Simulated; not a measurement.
# Si8Ta8Ir8, a composed functional: a self-consistent calculation at fixed positions

Program: an electronic-structure code (development build), plane waves with its own PAW datasets. The cell is a slab in vacuum. It was generated, and needn't be a real material.

## Input

Lengths are in Å, energies in eV and positions fractional. Keys for the starting density, mixing and convergence are left out.

```yaml
crystal:
  lattice:
    - [6.535767, 0.0, 0.0]
    - [-0.049413, 3.875985, 0.0]
    - [0.0, 0.0, 30.67016973]
  atoms:
    - { symbol: Si, position: [0.711472, 0.207275, 0.28719991] }
    - { symbol: Si, position: [0.727926, 0.269065, 0.52892696] }
    - { symbol: Si, position: [0.748439, 0.762277, 0.41195316] }
    - { symbol: Si, position: [0.734805, 0.831602, 0.65440412] }
    - { symbol: Si, position: [0.24559, 0.252227, 0.47351804] }
    - { symbol: Si, position: [0.192778, 0.347806, 0.71050769] }
    - { symbol: Si, position: [0.299688, 0.7609, 0.35369825] }
    - { symbol: Si, position: [0.266651, 0.810564, 0.5936572] }
    - { symbol: Ta, position: [0.97257, 0.257755, 0.35750413] }
    - { symbol: Ta, position: [0.97873, 0.259742, 0.6035738] }
    - { symbol: Ta, position: [0.51563, 0.749549, 0.47624337] }
    - { symbol: Ta, position: [0.483261, 0.862976, 0.72285775] }
    - { symbol: Ta, position: [0.467343, 0.260469, 0.40107222] }
    - { symbol: Ta, position: [0.454055, 0.31161, 0.64124676] }
    - { symbol: Ta, position: [0.013172, 0.739016, 0.27714226] }
    - { symbol: Ta, position: [0.024452, 0.765937, 0.52017697] }
    - { symbol: Ir, position: [0.336779, 0.239808, 0.30427317] }
    - { symbol: Ir, position: [0.342346, 0.279472, 0.54974844] }
    - { symbol: Ir, position: [0.137819, 0.754148, 0.42973171] }
    - { symbol: Ir, position: [0.103444, 0.842959, 0.67051039] }
    - { symbol: Ir, position: [0.868922, 0.272179, 0.4608761] }
    - { symbol: Ir, position: [0.830648, 0.294505, 0.70453626] }
    - { symbol: Ir, position: [0.654248, 0.753999, 0.33397595] }
    - { symbol: Ir, position: [0.631179, 0.768972, 0.58495512] }
kpoints:
  mp_grid: { grid: [3, 5, 1], shift: [0.0, 0.0, 0.0] }
magnetization:
  spin_polarized: false
scf:
  occupations: { method: cold, width: 0.0584 }
  lower_state_search: "off"
hamiltonian:
  pseudopotentials: { kind: paw }
  xc:
    exchange: { pbe: { weight: 1.0, kappa: 1.283, mu: 0.1069 } }
    correlation: pbe
efield:
  axis: 3
  dipole_correction: true
basis:
  ecutwfc: 420
```

## Result

- Free energy: -177170.9853 eV per cell, -7382.1244 eV per atom (its zero depends on the PAW datasets)
- Energy extrapolated to zero smearing: -177170.9824 eV per cell
- Valence electrons: 272
- k-points at the start of the run: 8
- Spin: not polarised

Electrons near each atom are the smooth valence density's integral over a sphere (radii in Å: Si 1.40, Ta 1.40, Ir 1.40). The spheres may overlap, only waves up to 11 Å⁻¹ are summed, and the values aren't ionic charges.

| Atom | Electrons |
|---|---|
| Si 1 | 3.66 |
| Si 2 | 3.84 |
| Si 3 | 3.88 |
| Si 4 | 4.15 |
| Si 5 | 4.14 |
| Si 6 | 3.89 |
| Si 7 | 3.94 |
| Si 8 | 4.16 |
| Ta 9 | 10.93 |
| Ta 10 | 11.05 |
| Ta 11 | 11.19 |
| Ta 12 | 10.91 |
| Ta 13 | 11.17 |
| Ta 14 | 11.16 |
| Ta 15 | 10.83 |
| Ta 16 | 11.08 |
| Ir 17 | 15.94 |
| Ir 18 | 16.24 |
| Ir 19 | 16.18 |
| Ir 20 | 16.25 |
| Ir 21 | 16.26 |
| Ir 22 | 15.94 |
| Ir 23 | 16.22 |
| Ir 24 | 16.23 |

Long-wave Fourier components of the smooth valence density, as its integral over the cell times exp(-iG·r), in electrons:

| h k l | d, Å | Re | Im |
|---|---|---|---|
| 0 0 1 | 30.670 | -177 | 3.22 |
| 0 0 2 | 15.335 | 6.42 | -1.54 |
| 0 0 3 | 10.223 | 59.2 | -2.07 |
| 0 0 4 | 7.668 | -5.95 | 2.53 |
| 1 0 0 | 6.535 | 3.22 | -2.81 |
| 1 0 1 | 6.392 | -6.31 | 1.10 |
| 1 0 -1 | 6.392 | 2.92 | 5.44 |
| 0 0 5 | 6.134 | -38.3 | -2.07 |
| 1 0 2 | 6.012 | 0.14 | -3.35 |
| 1 0 -2 | 6.012 | 0.08 | -4.16 |
| 1 0 3 | 5.506 | 4.05 | -3.11 |
| 1 0 -3 | 5.506 | -9.17 | 9.06 |
| 0 0 6 | 5.112 | 7.86 | 6.64 |
| 1 0 4 | 4.974 | 4.83 | 20.6 |

This state isn't known to be the ground state.
